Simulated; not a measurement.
# Eu2Bi4Mg4, PBE: a self-consistent calculation at fixed positions

Program: an electronic-structure code (development build), plane waves with its own PAW datasets. The cell is strained, with displaced atoms. It was generated, and needn't be a real material.

## Input

Lengths are in Å, energies in eV and positions fractional. Keys for the starting density, mixing and convergence are left out.

```yaml
crystal:
  lattice:
    - [7.27704, 4.048552, -0.011671]
    - [-2.413466, 4.027397, 0.089296]
    - [4.762343, 0.13205, 7.943326]
  atoms:
    - { symbol: Eu, position: [0.995242, 0.026546, 0.005035] }
    - { symbol: Eu, position: [0.493463, 0.478477, 0.99581] }
    - { symbol: Bi, position: [0.202848, 0.13741, 0.247729] }
    - { symbol: Bi, position: [0.728888, 0.618114, 0.24645] }
    - { symbol: Bi, position: [0.282161, 0.395506, 0.748194] }
    - { symbol: Bi, position: [0.798887, 0.868175, 0.750179] }
    - { symbol: Mg, position: [0.015236, 0.313108, 0.624388] }
    - { symbol: Mg, position: [0.502872, 0.846834, 0.63709] }
    - { symbol: Mg, position: [0.487046, 0.194417, 0.377282] }
    - { symbol: Mg, position: [0.987447, 0.707404, 0.377012] }
kpoints:
  mp_grid: { grid: [3, 4, 3], shift: [0.5, 0.5, 0.5] }
magnetization:
  spin_polarized: true
scf:
  occupations: { method: fermi_dirac, width: 0.0817 }
hamiltonian:
  pseudopotentials: { kind: paw }
  xc: pbe
basis:
  ecutwfc: 420
```

## Result

- Free energy: -74819.8469 eV per cell, -7481.9847 eV per atom (its zero depends on the PAW datasets)
- Energy extrapolated to zero smearing: -74819.8252 eV per cell
- Valence electrons: 134
- k-points at the start of the run: 18
- Spin: collinear
- Total spin moment of the cell: about 14.0 μB

Electrons near each atom are the smooth valence density's integral over a sphere (radii in Å: Eu 1.40, Bi 1.40, Mg 1.40). The spheres may overlap, only waves up to 11 Å⁻¹ are summed, and the values aren't ionic charges. The spin moments are the program's own, from other spheres that don't overlap.

| Atom | Electrons | Spin moment, μB |
|---|---|---|
| Eu 1 | 14.80 | 6.86 |
| Eu 2 | 14.77 | 6.87 |
| Bi 3 | 13.06 | -0.02 |
| Bi 4 | 13.03 | -0.02 |
| Bi 5 | 13.05 | -0.02 |
| Bi 6 | 13.04 | -0.02 |
| Mg 7 | 8.90 | -0.01 |
| Mg 8 | 8.85 | 0.00 |
| Mg 9 | 8.83 | -0.01 |
| Mg 10 | 8.91 | -0.01 |

Long-wave Fourier components of the smooth valence density, as its integral over the cell times exp(-iG·r), in electrons:

| h k l | d, Å | Re | Im |
|---|---|---|---|
| 0 0 1 | 7.990 | 5.01 | 0.54 |
| 1 0 0 | 7.387 | 3.48 | -0.77 |
| 1 0 1 | 7.376 | 0.88 | -1.55 |
| 0 1 0 | 4.546 | -0.15 | -4.03 |
| 1 0 -1 | 4.490 | -1.53 | 2.42 |
| 1 0 2 | 4.482 | -2.27 | -1.76 |
| 0 1 -1 | 4.456 | 0.69 | -2.68 |
| 2 0 1 | 4.162 | -13.9 | 2.13 |
| 1 -1 1 | 4.144 | -12.0 | -0.43 |
| 1 1 0 | 4.031 | -11.8 | 2.78 |
| 0 0 2 | 3.995 | -18.0 | -1.01 |
| 1 -1 0 | 3.730 | 45.3 | 0.25 |
| 2 0 0 | 3.694 | 18.8 | 3.79 |
| 2 0 2 | 3.688 | 51.7 | 1.01 |

This state isn't known to be the ground state.
